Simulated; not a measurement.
# Cl6Cs2Ag2, a composed functional: a self-consistent calculation at fixed positions

Program: an electronic-structure code (development build), plane waves with its own PAW datasets. The cell matches entry 1509779 of the Crystallography Open Database, at 0.983 times its volume per atom.

## Input

Lengths are in Å, energies in eV and positions fractional. Keys for the starting density, mixing and convergence are left out.

```yaml
crystal:
  lattice:
    - [0.0, 7.181309, 0.0]
    - [7.181309, 0.0, 0.0]
    - [3.590655, 3.590655, -5.381284]
  atoms:
    - { symbol: Cl, position: [0.2164, 0.2164, 0.0] }
    - { symbol: Cl, position: [0.2164, 0.7836, 0.0] }
    - { symbol: Cl, position: [0.7836, 0.7836, 0.0] }
    - { symbol: Cl, position: [0.7836, 0.2164, 0.0] }
    - { symbol: Cs, position: [0.75, 0.25, 0.5] }
    - { symbol: Cs, position: [0.25, 0.75, 0.5] }
    - { symbol: Ag, position: [0.5, 0.5, 0.0] }
    - { symbol: Ag, position: [0.0, 0.0, 0.0] }
    - { symbol: Cl, position: [0.2904, 0.2904, 0.4192] }
    - { symbol: Cl, position: [0.7096, 0.7096, 0.5808] }
kpoints:
  mp_grid: { grid: [2, 2, 2], shift: [0, 0, 0] }
magnetization:
  spin_polarized: false
scf:
  occupations: { method: fermi_dirac }
hamiltonian:
  pseudopotentials: { kind: paw }
  xc:
    exchange: pbe
    correlation: pbe
    exx: { coeff: 0.372, omega: 0.257 }
basis:
  ecutwfc: 420
```

## Result

The hybrid ran on the mesh above. Its free energy and density were then corrected to a 3×3×4 mesh, by adding the change that a PBE run showed between the two meshes.

- Free energy: -33040.1188 eV per cell, -3304.0119 eV per atom (its zero depends on the PAW datasets)
- Valence electrons: 98
- k-points at the start of the run: 4
- Spin: not polarised

Electrons near each atom are the smooth valence density's integral over a sphere (radii in Å: Cl 1.28, Cs 1.40, Ag 1.40). The spheres may overlap, only waves up to 11 Å⁻¹ are summed, and the values aren't ionic charges.

| Atom | Electrons |
|---|---|
| Cl 1 | 6.32 |
| Cl 2 | 6.32 |
| Cl 3 | 6.32 |
| Cl 4 | 6.32 |
| Cs 5 | 6.68 |
| Cs 6 | 6.68 |
| Ag 7 | 18.21 |
| Ag 8 | 18.63 |
| Cl 9 | 6.33 |
| Cl 10 | 6.33 |

Long-wave Fourier components of the smooth valence density, as its integral over the cell times exp(-iG·r), in electrons:

| h k l | d, Å | Re | Im |
|---|---|---|---|
| 0 1 0 | 5.974 | 1.85 | 0.00 |
| 1 0 0 | 5.974 | 1.85 | 0.00 |
| 0 1 1 | 5.974 | 1.85 | 0.00 |
| 1 0 1 | 5.974 | 1.85 | 0.00 |
| 0 0 1 | 5.381 | 33.2 | 0.00 |
| 1 -1 0 | 5.078 | 32.7 | 0.00 |
| 1 1 1 | 5.078 | 32.7 | 0.00 |
| 1 1 0 | 3.693 | 29.7 | 0.00 |
| 1 -1 1 | 3.693 | 29.7 | 0.00 |
| 1 -1 -1 | 3.693 | 29.7 | 0.00 |
| 1 1 2 | 3.693 | 29.7 | 0.00 |
| 0 2 1 | 3.591 | 29.1 | 0.00 |
| 2 0 1 | 3.591 | 29.1 | 0.00 |
| 0 1 -1 | 3.209 | 8.49 | 0.00 |

This state isn't known to be the ground state.
